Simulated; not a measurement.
# Mo2O4, r2SCAN with spin-orbit coupling: a self-consistent calculation at fixed positions

Program: an electronic-structure code (development build), plane waves with its own PAW datasets. The cell matches entry 1533435 of the Crystallography Open Database, at 1.042 times its volume per atom.

## Input

Lengths are in Å, energies in eV and positions fractional. Keys for the starting density, mixing and convergence are left out.

```yaml
crystal:
  lattice:
    - [4.914289, 0.0, 0.0]
    - [0.0, 4.914289, 0.0]
    - [0.0, 0.0, 2.852484]
  atoms:
    - { symbol: Mo, position: [0.0, 0.0, 0.0], spin: 2, spin_axis: [0.0, 0.0, 1.0] }
    - { symbol: Mo, position: [0.5, 0.5, 0.5], spin: -2, spin_axis: [0.0, 0.0, 1.0] }
    - { symbol: O, position: [0.3018, 0.3018, 0.0] }
    - { symbol: O, position: [0.1982, 0.8018, 0.5] }
    - { symbol: O, position: [0.6982, 0.6982, 0.0] }
    - { symbol: O, position: [0.8018, 0.1982, 0.5] }
kpoints:
  mp_grid: { grid: [4, 4, 6], shift: [0.0, 0.0, 0.5] }
magnetization:
  noncollinear: true
  spin_orbit: true
scf:
  occupations: { method: fermi_dirac }
hamiltonian:
  pseudopotentials: { kind: paw_fr }
  xc: r2scan
basis:
  ecutwfc: 500
```

## Result

- Free energy: -12199.2051 eV per cell, -2033.2008 eV per atom (its zero depends on the PAW datasets)
- Energy extrapolated to zero smearing: -12199.1508 eV per cell
- Valence electrons: 52
- k-points at the start of the run: 18
- Spin: spinor wavefunctions
- Total spin moment of the cell: about (0.0, 0.0, 0.0) μB

Electrons near each atom are the smooth valence density's integral over a sphere (radii in Å: Mo 1.40, O 0.95). The spheres may overlap, only waves up to 11 Å⁻¹ are summed, and the values aren't ionic charges. The spin moments are the program's own, under a smooth weight round each atom that overlaps its neighbours', so an atom can show some of a neighbour's spin and they needn't add up to the total.

| Atom | Electrons | Spin moment (x, y, z), μB |
|---|---|---|
| Mo 1 | 13.16 | 0.00, 0.00, 0.72 |
| Mo 2 | 13.16 | 0.00, 0.00, -0.72 |
| O 3 | 5.80 | 0.00, 0.00, -0.06 |
| O 4 | 5.80 | 0.00, 0.00, 0.06 |
| O 5 | 5.80 | 0.00, 0.00, -0.06 |
| O 6 | 5.80 | 0.00, 0.00, 0.06 |

Long-wave Fourier components of the smooth valence density, as its integral over the cell times exp(-iG·r), in electrons:

| h k l | d, Å | Re | Im |
|---|---|---|---|
| 1 1 0 | 3.475 | 19.2 | 0.00 |
| 1 -1 0 | 3.475 | 19.2 | 0.00 |
| 0 1 1 | 2.467 | 7.15 | 0.00 |
| 0 1 -1 | 2.467 | 7.15 | 0.00 |
| 1 0 1 | 2.467 | 7.15 | 0.00 |
| 1 0 -1 | 2.467 | 7.15 | 0.00 |
| 0 2 0 | 2.457 | -0.06 | 0.00 |
| 2 0 0 | 2.457 | -0.06 | 0.00 |
| 1 1 1 | 2.205 | -12.3 | 0.00 |
| 1 1 -1 | 2.205 | -12.3 | 0.00 |
| 1 -1 1 | 2.205 | 12.3 | 0.00 |
| 1 -1 -1 | 2.205 | 12.3 | 0.00 |
| 1 2 0 | 2.198 | 7.90 | 0.00 |
| 1 -2 0 | 2.198 | -7.90 | 0.00 |

This state isn't known to be the ground state.
